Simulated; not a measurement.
# Li2S2Rb2, r2SCAN: a self-consistent calculation at fixed positions

Program: an electronic-structure code (development build), plane waves with its own PAW datasets. The cell is strained, with displaced atoms. It was generated, and needn't be a real material.

## Input

Lengths are in Å, energies in eV and positions fractional. Keys for the starting density, mixing and convergence are left out.

```yaml
crystal:
  lattice:
    - [4.424749, 0.013805, 0.000198]
    - [0.013805, 4.418847, 0.001761]
    - [0.000324, 0.002888, 7.250375]
  atoms:
    - { symbol: Li, position: [0.958534, 0.984753, 0.000543] }
    - { symbol: Li, position: [0.499885, 0.51328, 0.008847] }
    - { symbol: S, position: [0.000386, 0.516521, 0.162334] }
    - { symbol: S, position: [0.497345, 0.031123, 0.837398] }
    - { symbol: Rb, position: [0.02352, 0.493156, 0.671288] }
    - { symbol: Rb, position: [0.509881, 0.963225, 0.353421] }
kpoints:
  mp_grid: { grid: [4, 4, 3], shift: [0.5, 0.0, 0.0] }
magnetization:
  spin_polarized: false
scf:
  occupations: { method: fermi_dirac }
  lower_state_search: "off"
hamiltonian:
  pseudopotentials: { kind: paw }
  xc: r2scan
basis:
  ecutwfc: 500
```

## Result

- Free energy: -8786.0420 eV per cell, -1464.3403 eV per atom (its zero depends on the PAW datasets)
- Energy extrapolated to zero smearing: -8786.0420 eV per cell
- Valence electrons: 36
- k-points at the start of the run: 24
- Spin: not polarised

Electrons near each atom are the smooth valence density's integral over a sphere (radii in Å: Li 1.40, S 1.32, Rb 1.40). The spheres may overlap, only waves up to 11 Å⁻¹ are summed, and the values aren't ionic charges.

| Atom | Electrons |
|---|---|
| Li 1 | 2.87 |
| Li 2 | 2.84 |
| S 3 | 5.36 |
| S 4 | 5.36 |
| Rb 5 | 7.49 |
| Rb 6 | 7.48 |

Long-wave Fourier components of the smooth valence density, as the integral over the cell of the density times exp(-iG·r), in electrons:

| h k l | d, Å | Re | Im |
|---|---|---|---|
| 0 0 1 | 7.250 | 2.85 | 0.49 |
| 1 0 0 | 4.425 | -0.12 | -0.01 |
| 0 1 0 | 4.419 | -0.21 | 1.13 |
| 1 0 1 | 3.777 | 1.64 | 3.14 |
| 1 0 -1 | 3.777 | -0.34 | -1.79 |
| 0 1 1 | 3.775 | 1.51 | -2.71 |
| 0 1 -1 | 3.772 | -2.79 | 1.84 |
| 0 0 2 | 3.625 | -3.53 | 0.40 |
| 1 1 0 | 3.136 | -10.9 | 1.09 |
| 1 -1 0 | 3.117 | -10.5 | 1.63 |
| 1 1 1 | 2.879 | 4.19 | 0.62 |
| 1 1 -1 | 2.878 | 6.29 | 1.51 |
| 1 -1 -1 | 2.864 | 4.78 | -0.52 |
| 1 -1 1 | 2.863 | 5.70 | -1.48 |

This state isn't known to be the ground state.
